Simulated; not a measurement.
# BiRb2NaSb6, PBE: a self-consistent calculation at fixed positions

Program: an electronic-structure code (development build), plane waves with its own PAW datasets. The cell is a known structure type with other elements put in, at an estimated volume. It was generated, and needn't be a real material.

## Input

Lengths are in Å, energies in eV and positions fractional. Keys for the starting density, mixing and convergence are left out.

```yaml
crystal:
  lattice:
    - [0.0, 5.203522, 5.203522]
    - [5.203522, 0.0, 5.203522]
    - [5.203522, 5.203522, 0.0]
  atoms:
    - { symbol: Bi, position: [0.0, 0.0, 0.0] }
    - { symbol: Rb, position: [0.25, 0.25, 0.25] }
    - { symbol: Rb, position: [0.75, 0.75, 0.75] }
    - { symbol: Na, position: [0.5, 0.5, 0.5] }
    - { symbol: Sb, position: [0.76, 0.24, 0.24] }
    - { symbol: Sb, position: [0.24, 0.76, 0.24] }
    - { symbol: Sb, position: [0.24, 0.76, 0.76] }
    - { symbol: Sb, position: [0.76, 0.24, 0.76] }
    - { symbol: Sb, position: [0.24, 0.24, 0.76] }
    - { symbol: Sb, position: [0.76, 0.76, 0.24] }
kpoints:
  mp_grid: { grid: [3, 3, 3], shift: [0.0, 0.0, 0.0] }
magnetization:
  spin_polarized: false
scf:
  occupations: { method: fermi_dirac }
  lower_state_search: "off"
hamiltonian:
  pseudopotentials: { kind: paw }
  xc: pbe
basis:
  ecutwfc: 420
```

## Result

- Free energy: -59313.5218 eV per cell, -5931.3522 eV per atom (its zero depends on the PAW datasets)
- Energy extrapolated to zero smearing: -59313.3935 eV per cell
- Valence electrons: 132
- k-points at the start of the run: 4
- Spin: not polarised

Electrons near each atom are the smooth valence density's integral over a sphere (radii in Å: Bi 1.40, Rb 1.40, Na 1.40, Sb 1.40). The spheres may overlap, only waves up to 11 Å⁻¹ are summed, and the values aren't ionic charges.

| Atom | Electrons |
|---|---|
| Bi 1 | 13.82 |
| Rb 2 | 7.50 |
| Rb 3 | 7.50 |
| Na 4 | 8.78 |
| Sb 5 | 13.22 |
| Sb 6 | 13.22 |
| Sb 7 | 13.22 |
| Sb 8 | 13.22 |
| Sb 9 | 13.22 |
| Sb 10 | 13.22 |

Long-wave Fourier components of the smooth valence density, as its integral over the cell times exp(-iG·r), in electrons:

| h k l | d, Å | Re | Im |
|---|---|---|---|
| 0 0 1 | 6.008 | 9.10 | 0.00 |
| 0 1 0 | 6.008 | 9.10 | 0.00 |
| 1 0 0 | 6.008 | 9.10 | 0.00 |
| 1 1 1 | 6.008 | 9.10 | 0.00 |
| 0 1 1 | 5.204 | 30.9 | 0.00 |
| 1 0 1 | 5.204 | 30.9 | 0.00 |
| 1 1 0 | 5.204 | 30.9 | 0.00 |
| 0 1 -1 | 3.679 | 6.70 | 0.00 |
| 1 0 -1 | 3.679 | 6.70 | 0.00 |
| 1 1 2 | 3.679 | 6.70 | 0.00 |
| 1 2 1 | 3.679 | 6.70 | 0.00 |
| 1 -1 0 | 3.679 | 6.70 | 0.00 |
| 2 1 1 | 3.679 | 6.70 | 0.00 |
| 0 1 2 | 3.138 | 0.41 | 0.00 |

This state isn't known to be the ground state.
